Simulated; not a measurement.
# Ni2Ti2O6, a composed functional: a self-consistent calculation at fixed positions

Program: an electronic-structure code (development build), plane waves with its own PAW datasets. The cell is a slab in vacuum. It was generated, and needn't be a real material.

## Input

Lengths are in Å, energies in eV and positions fractional. Keys for the starting density, mixing and convergence are left out.

```yaml
crystal:
  lattice:
    - [5.623182, 0.0, 0.0]
    - [-2.511508, 4.389604, 0.0]
    - [0.0, 0.0, 20.685895]
  atoms:
    - { symbol: Ni, position: [0.916468, 0.515582, 0.49808579], spin: 2.0 }
    - { symbol: Ni, position: [0.728259, 0.98751, 0.56990253], spin: 2.0 }
    - { symbol: Ti, position: [0.340067, 0.243621, 0.45727287], spin: 1.0 }
    - { symbol: Ti, position: [0.279175, 0.188908, 0.58909199], spin: 1.0 }
    - { symbol: O, position: [0.723925, 0.630071, 0.41090801], spin: 0.0 }
    - { symbol: O, position: [0.545438, 0.475259, 0.53006392], spin: 0.0 }
    - { symbol: O, position: [0.596372, 0.078939, 0.46789425], spin: 0.0 }
    - { symbol: O, position: [0.182183, 0.508589, 0.42726128], spin: 0.0 }
    - { symbol: O, position: [0.044733, 0.988481, 0.52624123], spin: 0.0 }
    - { symbol: O, position: [0.008429, 0.392215, 0.57978762], spin: 0.0 }
kpoints:
  mp_grid: { grid: [4, 4, 1], shift: [0.0, 0.5, 0.0] }
magnetization:
  spin_polarized: true
scf:
  occupations: { method: fermi_dirac }
hamiltonian:
  pseudopotentials: { kind: paw }
  xc: { exchange: r2scan, correlation: pbesol }
efield:
  axis: 3
  dipole_correction: true
  amplitude: -0.068
basis:
  ecutwfc: 500
```

## Result

- Free energy: -20128.5686 eV per cell, -2012.8569 eV per atom (its zero depends on the PAW datasets)
- Energy extrapolated to zero smearing: -20128.5135 eV per cell
- Valence electrons: 96
- k-points at the start of the run: 8
- Spin: collinear
- Total spin moment of the cell: about 0.0 μB

Electrons near each atom are the smooth valence density's integral over a sphere (radii in Å: Ni 1.38, Ti 1.40, O 0.95). The spheres may overlap, only waves up to 11 Å⁻¹ are summed, and the values aren't ionic charges. The spin moments are the program's own, from other spheres that don't overlap.

| Atom | Electrons | Spin moment, μB |
|---|---|---|
| Ni 1 | 17.37 | -1.47 |
| Ni 2 | 17.44 | 1.22 |
| Ti 3 | 11.14 | -0.17 |
| Ti 4 | 11.43 | -0.46 |
| O 5 | 5.30 | 0.94 |
| O 6 | 5.75 | 0.04 |
| O 7 | 5.54 | 0.18 |
| O 8 | 5.48 | 0.35 |
| O 9 | 5.81 | 0.06 |
| O 10 | 5.65 | 0.03 |

Long-wave Fourier components of the smooth valence density, as the integral over the cell of the density times exp(-iG·r), in electrons:

| h k l | d, Å | Re | Im |
|---|---|---|---|
| 0 0 1 | 20.686 | -88.7 | 8.36 |
| 0 0 2 | 10.343 | 69.0 | -14.1 |
| 0 0 3 | 6.895 | -42.6 | 15.6 |
| 0 0 4 | 5.171 | 16.7 | -12.9 |
| 1 0 0 | 4.881 | 7.11 | 9.83 |
| 1 0 1 | 4.750 | -9.44 | -7.38 |
| 1 0 -1 | 4.750 | -4.67 | -11.8 |
| 1 -1 0 | 4.588 | 3.71 | -1.40 |
| 1 -1 1 | 4.479 | -8.21 | 3.70 |
| 1 -1 -1 | 4.479 | 3.31 | 1.10 |
| 1 0 2 | 4.414 | 12.2 | 4.85 |
| 1 0 -2 | 4.414 | 1.69 | 13.1 |
| 0 1 0 | 4.390 | -4.68 | -16.7 |
| 0 1 1 | 4.294 | 10.0 | 24.9 |

This state isn't known to be the ground state.
